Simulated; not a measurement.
# ZnY, LDA: a self-consistent calculation at fixed positions

Program: an electronic-structure code (development build), plane waves with its own PAW datasets. The cell is a known structure type with other elements put in, then strained and with its atoms displaced. It was generated, and needn't be a real material.

## Input

Lengths are in Å, energies in eV and positions fractional. Keys for the starting density, mixing and convergence are left out.

```yaml
crystal:
  lattice:
    - [3.651697, -0.014886, 0.035242]
    - [-0.014886, 3.713251, 0.032821]
    - [0.035242, 0.032821, 3.693959]
  atoms:
    - { symbol: Zn, position: [0.466567, 0.484302, 0.472929] }
    - { symbol: "Y", position: [0.981046, 0.953644, 0.015156] }
kpoints:
  mp_grid: { grid: [5, 5, 5], shift: [0.0, 0.5, 0.0] }
magnetization:
  spin_polarized: false
scf:
  occupations: { method: fermi_dirac }
  lower_state_search: "off"
hamiltonian:
  pseudopotentials: { kind: paw }
  xc: lda
basis:
  ecutwfc: 420
```

## Result

- Free energy: -6992.2883 eV per cell, -3496.1442 eV per atom (its zero depends on the PAW datasets)
- Energy extrapolated to zero smearing: -6992.2533 eV per cell
- Valence electrons: 23
- k-points at the start of the run: 63
- Spin: not polarised

Electrons near each atom are the smooth valence density's integral over a sphere (radii in Å: Zn 1.40, Y 1.40). The spheres may overlap, only waves up to 11 Å⁻¹ are summed, and the values aren't ionic charges.

| Atom | Electrons |
|---|---|
| Zn 1 | 11.20 |
| Y 2 | 8.81 |

Long-wave Fourier components of the smooth valence density, as its integral over the cell times exp(-iG·r), in electrons:

| h k l | d, Å | Re | Im |
|---|---|---|---|
| 0 1 0 | 3.713 | -3.19 | 0.94 |
| 0 0 1 | 3.693 | -2.87 | -2.23 |
| 1 0 0 | 3.651 | -2.84 | -1.20 |
| 0 1 1 | 2.642 | 11.9 | 2.93 |
| 1 0 1 | 2.622 | 11.6 | 3.00 |
| 1 -1 0 | 2.614 | 12.0 | 0.12 |
| 0 1 -1 | 2.595 | 11.7 | 1.07 |
| 1 1 0 | 2.592 | 11.3 | 4.06 |
| 1 0 -1 | 2.572 | 11.8 | 1.21 |
| 1 1 1 | 2.148 | -2.76 | -2.05 |
| 1 -1 1 | 2.135 | -3.20 | -2.72 |
| 1 -1 -1 | 2.132 | -3.36 | 0.14 |
| 1 1 -1 | 2.096 | -3.70 | 0.64 |
| 0 2 0 | 1.856 | 7.89 | 2.51 |

This state isn't known to be the ground state.
